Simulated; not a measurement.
# SbSn3Sr2Cu2, a composed functional: a self-consistent calculation at fixed positions

Program: an electronic-structure code (development build), plane waves with its own PAW datasets. The cell is a crystal's, with a point defect. It was generated, and needn't be a real material.

## Input

Lengths are in Å, energies in eV and positions fractional. Keys for the starting density, mixing and convergence are left out.

```yaml
crystal:
  lattice:
    - [4.527861, 0.068442, -0.030424]
    - [2.117536, -9.923145, 0.168104]
    - [0.030091, 0.084766, -4.529745]
  atoms:
    - { symbol: Sb, position: [0.030391, 0.923261, 0.739489] }
    - { symbol: Sn, position: [0.940065, 0.080378, 0.260286] }
    - { symbol: Sr, position: [0.380755, 0.214747, 0.733962] }
    - { symbol: Sr, position: [0.607908, 0.773563, 0.207024] }
    - { symbol: Sn, position: [0.771689, 0.485438, 0.742789] }
    - { symbol: Sn, position: [0.261309, 0.501937, 0.23297] }
    - { symbol: Cu, position: [0.194825, 0.649697, 0.740924] }
    - { symbol: Cu, position: [0.810928, 0.350397, 0.229902] }
kpoints:
  mp_grid: { grid: [4, 2, 4], shift: [0.0, 0.0, 0.0] }
magnetization:
  spin_polarized: false
scf:
  occupations: { method: fermi_dirac }
  lower_state_search: "off"
hamiltonian:
  pseudopotentials: { kind: paw }
  xc: { exchange: slater, correlation: pbe }
basis:
  ecutwfc: 420
```

## Result

- Free energy: -43600.2638 eV per cell, -5450.0330 eV per atom (its zero depends on the PAW datasets)
- Energy extrapolated to zero smearing: -43600.2264 eV per cell
- Valence electrons: 115
- k-points at the start of the run: 20
- Spin: not polarised

Electrons near each atom are the smooth valence density's integral over a sphere (radii in Å: Sb 1.40, Sn 1.40, Sr 1.40, Cu 1.40). The spheres may overlap, only waves up to 11 Å⁻¹ are summed, and the values aren't ionic charges.

| Atom | Electrons |
|---|---|
| Sb 1 | 13.18 |
| Sn 2 | 12.34 |
| Sr 3 | 8.00 |
| Sr 4 | 8.00 |
| Sn 5 | 12.31 |
| Sn 6 | 12.31 |
| Cu 7 | 18.47 |
| Cu 8 | 18.56 |

Long-wave Fourier components of the smooth valence density, as its integral over the cell times exp(-iG·r), in electrons:

| h k l | d, Å | Re | Im |
|---|---|---|---|
| 0 1 0 | 9.949 | -20.7 | -0.74 |
| 0 2 0 | 4.974 | 11.3 | 1.21 |
| 0 0 1 | 4.527 | 1.48 | 1.19 |
| 1 0 0 | 4.442 | 23.6 | 1.08 |
| 1 1 0 | 4.386 | 29.5 | 0.81 |
| 0 1 -1 | 4.179 | 20.9 | -1.36 |
| 0 1 1 | 4.065 | -25.6 | 1.13 |
| 1 -1 0 | 3.791 | -12.1 | 1.70 |
| 1 2 0 | 3.688 | -12.6 | 2.78 |
| 0 2 -1 | 3.411 | -16.6 | 2.42 |
| 0 3 0 | 3.316 | 7.98 | -1.93 |
| 0 2 1 | 3.288 | 13.9 | 3.86 |
| 1 0 1 | 3.204 | 20.5 | 4.92 |
| 1 1 1 | 3.156 | -18.5 | -2.95 |

This state isn't known to be the ground state.
